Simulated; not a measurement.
# Ru3S2, r2SCAN: a self-consistent calculation at fixed positions

Program: an electronic-structure code (development build), plane waves with its own PAW datasets. The cell is a known structure type with other elements put in, at an estimated volume. It was generated, and needn't be a real material.

## Input

Lengths are in Å, energies in eV and positions fractional. Keys for the starting density, mixing and convergence are left out.

```yaml
crystal:
  lattice:
    - [4.22338743, 0.0, 0.0]
    - [0.03988106, 4.22320143, 0.0]
    - [0.03988106, 0.03949806, 4.22301443]
  atoms:
    - { symbol: Ru, position: [0.5, 0.2449, 0.7551] }
    - { symbol: Ru, position: [0.7551, 0.5, 0.2449] }
    - { symbol: Ru, position: [0.2449, 0.7551, 0.5] }
    - { symbol: S, position: [0.2521, 0.2521, 0.2521] }
    - { symbol: S, position: [0.7479, 0.7479, 0.7479] }
kpoints:
  mp_grid: { grid: [4, 4, 4], shift: [0.0, 0.0, 0.0] }
magnetization:
  spin_polarized: false
scf:
  occupations: { method: fermi_dirac }
  lower_state_search: "off"
hamiltonian:
  pseudopotentials: { kind: paw }
  xc: r2scan
basis:
  ecutwfc: 500
```

## Result

- Free energy: -19483.1021 eV per cell, -3896.6204 eV per atom (its zero depends on the PAW datasets)
- Energy extrapolated to zero smearing: -19483.0376 eV per cell
- Valence electrons: 60
- k-points at the start of the run: 13
- Spin: not polarised

Electrons near each atom are the smooth valence density's integral over a sphere (radii in Å: Ru 1.40, S 1.32). The spheres may overlap, only waves up to 11 Å⁻¹ are summed, and the values aren't ionic charges.

| Atom | Electrons |
|---|---|
| Ru 1 | 15.59 |
| Ru 2 | 15.59 |
| Ru 3 | 15.59 |
| S 4 | 5.91 |
| S 5 | 5.91 |

Long-wave Fourier components of the smooth valence density, as its integral over the cell times exp(-iG·r), in electrons:

| h k l | d, Å | Re | Im |
|---|---|---|---|
| 0 0 1 | 4.223 | -11.5 | 0.00 |
| 1 0 0 | 4.223 | -11.5 | 0.00 |
| 0 1 0 | 4.223 | -11.5 | 0.00 |
| 1 0 1 | 3.000 | 4.00 | 0.00 |
| 0 1 1 | 3.000 | 4.00 | 0.00 |
| 1 1 0 | 3.000 | 4.00 | 0.00 |
| 0 1 -1 | 2.972 | -5.18 | -19.7 |
| 1 0 -1 | 2.972 | -5.18 | 19.7 |
| 1 -1 0 | 2.972 | -5.18 | -19.7 |
| 1 1 1 | 2.461 | -23.4 | 0.00 |
| 1 1 -1 | 2.431 | 7.58 | 0.00 |
| 1 -1 1 | 2.431 | 7.58 | 0.00 |
| 1 -1 -1 | 2.431 | 7.58 | 0.00 |
| 0 0 2 | 2.111 | -8.41 | 0.00 |

This state isn't known to be the ground state.
